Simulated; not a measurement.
# Ba2CaTeO6, PBE: a self-consistent calculation at fixed positions

Program: an electronic-structure code (development build), plane waves with its own PAW datasets. The cell is strained, with displaced atoms. It was generated, and needn't be a real material.

## Input

Lengths are in Å, energies in eV and positions fractional. Keys for the starting density, mixing and convergence are left out.

```yaml
crystal:
  lattice:
    - [-0.001182, 4.079686, 4.088648]
    - [4.100354, -0.002762, 4.090227]
    - [4.082454, 4.063366, 0.015139]
  atoms:
    - { symbol: Ba, position: [0.254155, 0.255157, 0.240454] }
    - { symbol: Ba, position: [0.757071, 0.748551, 0.745499] }
    - { symbol: Ca, position: [0.993093, 0.999606, 0.999482] }
    - { symbol: Te, position: [0.501192, 0.495026, 0.507917] }
    - { symbol: O, position: [0.730897, 0.270308, 0.267465] }
    - { symbol: O, position: [0.265991, 0.728363, 0.270929] }
    - { symbol: O, position: [0.275324, 0.73406, 0.724501] }
    - { symbol: O, position: [0.726349, 0.258067, 0.737788] }
    - { symbol: O, position: [0.26805, 0.269214, 0.737068] }
    - { symbol: O, position: [0.738767, 0.730963, 0.259279] }
kpoints:
  mp_grid: { grid: [4, 4, 4], shift: [0.0, 0.0, 0.0] }
magnetization:
  spin_polarized: false
scf:
  occupations: { method: tetrahedron }
  lower_state_search: "off"
hamiltonian:
  pseudopotentials: { kind: paw }
  xc: pbe
basis:
  ecutwfc: 420
```

## Result

- Free energy: -24108.3789 eV per cell, -2410.8379 eV per atom (its zero depends on the PAW datasets)
- Valence electrons: 82
- k-points at the start of the run: 36
- Spin: not polarised

Electrons near each atom are the smooth valence density's integral over a sphere (radii in Å: Ba 1.40, Ca 1.40, Te 1.40, O 0.95). The spheres may overlap, only waves up to 11 Å⁻¹ are summed, and the values aren't ionic charges.

| Atom | Electrons |
|---|---|
| Ba 1 | 7.42 |
| Ba 2 | 7.42 |
| Ca 3 | 9.03 |
| Te 4 | 15.80 |
| O 5 | 5.79 |
| O 6 | 5.77 |
| O 7 | 5.81 |
| O 8 | 5.83 |
| O 9 | 5.81 |
| O 10 | 5.78 |

Long-wave Fourier components of the smooth valence density, as its integral over the cell times exp(-iG·r), in electrons:

| h k l | d, Å | Re | Im |
|---|---|---|---|
| 0 1 0 | 4.722 | -8.40 | -0.36 |
| 1 0 0 | 4.720 | -8.35 | 0.42 |
| 1 1 1 | 4.718 | -8.85 | 0.62 |
| 0 0 1 | 4.695 | -7.72 | 0.58 |
| 0 1 1 | 4.092 | 18.4 | -0.36 |
| 1 1 0 | 4.082 | 18.3 | 1.68 |
| 1 0 1 | 4.073 | 18.3 | -0.42 |
| 1 2 1 | 2.896 | 12.4 | 1.26 |
| 1 -1 0 | 2.893 | 12.4 | -0.24 |
| 2 1 1 | 2.888 | 12.4 | -0.54 |
| 1 0 -1 | 2.884 | 12.2 | 1.22 |
| 1 1 2 | 2.880 | 12.2 | -0.36 |
| 0 1 -1 | 2.878 | 12.1 | -0.49 |
| 0 2 1 | 2.471 | -2.01 | -0.14 |

This state isn't known to be the ground state.
